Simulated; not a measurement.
# N8C4Ge2, a composed functional: a self-consistent calculation at fixed positions

Program: an electronic-structure code (development build), plane waves with its own PAW datasets. The cell is a known structure type with other elements put in, at an estimated volume. It was generated, and needn't be a real material.

## Input

Lengths are in Å, energies in eV and positions fractional. Keys for the starting density, mixing and convergence are left out.

```yaml
crystal:
  lattice:
    - [6.195239, 0.0, 0.0]
    - [0.0, 6.195239, 0.0]
    - [0.0, 0.0, 6.195239]
  atoms:
    - { symbol: "N", position: [0.103, 0.103, 0.103] }
    - { symbol: "N", position: [0.897, 0.603, 0.603] }
    - { symbol: "N", position: [0.397, 0.397, 0.103] }
    - { symbol: "N", position: [0.603, 0.897, 0.603] }
    - { symbol: "N", position: [0.103, 0.397, 0.397] }
    - { symbol: "N", position: [0.897, 0.897, 0.897] }
    - { symbol: "N", position: [0.397, 0.103, 0.397] }
    - { symbol: "N", position: [0.603, 0.603, 0.897] }
    - { symbol: C, position: [0.0, 0.0, 0.0] }
    - { symbol: C, position: [0.0, 0.5, 0.5] }
    - { symbol: C, position: [0.5, 0.5, 0.0] }
    - { symbol: C, position: [0.5, 0.0, 0.5] }
    - { symbol: Ge, position: [0.25, 0.25, 0.25] }
    - { symbol: Ge, position: [0.75, 0.75, 0.75] }
kpoints:
  mp_grid: { grid: [3, 3, 3], shift: [0.5, 0.5, 0.5] }
magnetization:
  spin_polarized: false
scf:
  occupations: { method: fermi_dirac }
  lower_state_search: "off"
hamiltonian:
  pseudopotentials: { kind: paw }
  xc: { exchange: r2scan, correlation: pbe }
basis:
  ecutwfc: 500
```

## Result

- Free energy: -12676.3081 eV per cell, -905.4506 eV per atom (its zero depends on the PAW datasets)
- Energy extrapolated to zero smearing: -12676.3081 eV per cell
- Valence electrons: 84
- k-points at the start of the run: 4
- Spin: not polarised

Electrons near each atom are the smooth valence density's integral over a sphere (radii in Å: N 1.02, C 1.06, Ge 1.40). The spheres may overlap, only waves up to 11 Å⁻¹ are summed, and the values aren't ionic charges.

| Atom | Electrons |
|---|---|
| N 1 | 6.05 |
| N 2 | 6.05 |
| N 3 | 6.05 |
| N 4 | 6.05 |
| N 5 | 6.05 |
| N 6 | 6.05 |
| N 7 | 6.05 |
| N 8 | 6.05 |
| C 9 | 6.20 |
| C 10 | 6.20 |
| C 11 | 6.20 |
| C 12 | 6.20 |
| Ge 13 | 17.16 |
| Ge 14 | 17.16 |

Long-wave Fourier components of the smooth valence density, as its integral over the cell times exp(-iG·r), in electrons:

| h k l | d, Å | Re | Im |
|---|---|---|---|
| 0 1 1 | 4.381 | -35.0 | 0.00 |
| 0 1 -1 | 4.381 | 35.0 | 0.00 |
| 1 0 1 | 4.381 | -35.0 | 0.00 |
| 1 0 -1 | 4.381 | 35.0 | 0.00 |
| 1 1 0 | 4.381 | -35.0 | 0.00 |
| 1 -1 0 | 4.381 | 35.0 | 0.00 |
| 1 1 1 | 3.577 | 26.2 | 0.00 |
| 1 1 -1 | 3.577 | 26.2 | 0.00 |
| 1 -1 1 | 3.577 | 26.2 | 0.00 |
| 1 -1 -1 | 3.577 | 26.2 | 0.00 |
| 0 0 2 | 3.098 | -2.61 | 0.00 |
| 0 2 0 | 3.098 | -2.61 | 0.00 |
| 2 0 0 | 3.098 | -2.61 | 0.00 |
| 1 1 2 | 2.529 | 14.8 | 0.00 |

This state isn't known to be the ground state.
